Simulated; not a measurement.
# PtP, HSE06 with spin-orbit coupling: a self-consistent calculation at fixed positions

Program: an electronic-structure code (development build), plane waves with its own PAW datasets. The cell is a known structure type with other elements put in, then strained and with its atoms displaced. It was generated, and needn't be a real material.

## Input

Lengths are in Å, energies in eV and positions fractional. Keys for the starting density, mixing and convergence are left out.

```yaml
crystal:
  lattice:
    - [3.171239, -0.010307, -0.010724]
    - [-0.010307, 3.156112, -0.002461]
    - [-0.010724, -0.002461, 3.223159]
  atoms:
    - { symbol: Pt, position: [0.978207, 0.987647, 0.004301] }
    - { symbol: P, position: [0.468688, 0.491218, 0.527058] }
kpoints:
  mp_grid: { grid: [3, 3, 3], shift: [0, 0, 0] }
magnetization:
  noncollinear: true
  spin_orbit: true
scf:
  occupations: { method: cold, width: 0.0136 }
hamiltonian:
  pseudopotentials: { kind: paw_fr }
  xc: hse06
basis:
  ecutwfc: 420
```

## Result

The hybrid ran on the mesh above. Its free energy and density were then corrected to a 6×6×6 mesh, by adding the change that a PBE run showed between the two meshes.

- Free energy: -13292.6572 eV per cell, -6646.3286 eV per atom (its zero depends on the PAW datasets)
- Valence electrons: 23
- k-points at the start of the run: 14
- Spin: spinor wavefunctions, with every site's spin moment under 0.01 μB

Electrons near each atom are the smooth valence density's integral over a sphere (radii in Å: Pt 1.40, P 1.39). The spheres may overlap, only waves up to 11 Å⁻¹ are summed, and the values aren't ionic charges.

| Atom | Electrons |
|---|---|
| Pt 1 | 16.88 |
| P 2 | 4.29 |

Long-wave Fourier components of the smooth valence density, as its integral over the cell times exp(-iG·r), in electrons:

| h k l | d, Å | Re | Im |
|---|---|---|---|
| 0 0 1 | 3.223 | 9.63 | 0.02 |
| 1 0 0 | 3.171 | 9.45 | 1.18 |
| 0 1 0 | 3.156 | 9.46 | 0.78 |
| 1 0 -1 | 2.268 | 8.30 | 1.48 |
| 0 1 -1 | 2.257 | 8.31 | 0.93 |
| 0 1 1 | 2.253 | 8.33 | 0.34 |
| 1 0 1 | 2.253 | 8.30 | 0.87 |
| 1 -1 0 | 2.244 | 8.27 | 0.53 |
| 1 1 0 | 2.230 | 8.00 | 1.76 |
| 1 -1 -1 | 1.845 | 5.34 | 0.45 |
| 1 1 -1 | 1.839 | 5.18 | 1.27 |
| 1 -1 1 | 1.839 | 5.32 | 0.17 |
| 1 1 1 | 1.829 | 5.19 | 0.99 |
| 0 0 2 | 1.612 | 3.93 | -0.18 |

A later search on this cell and these settings reached a state 1.5 meV per atom lower, so the state above isn't the ground state.
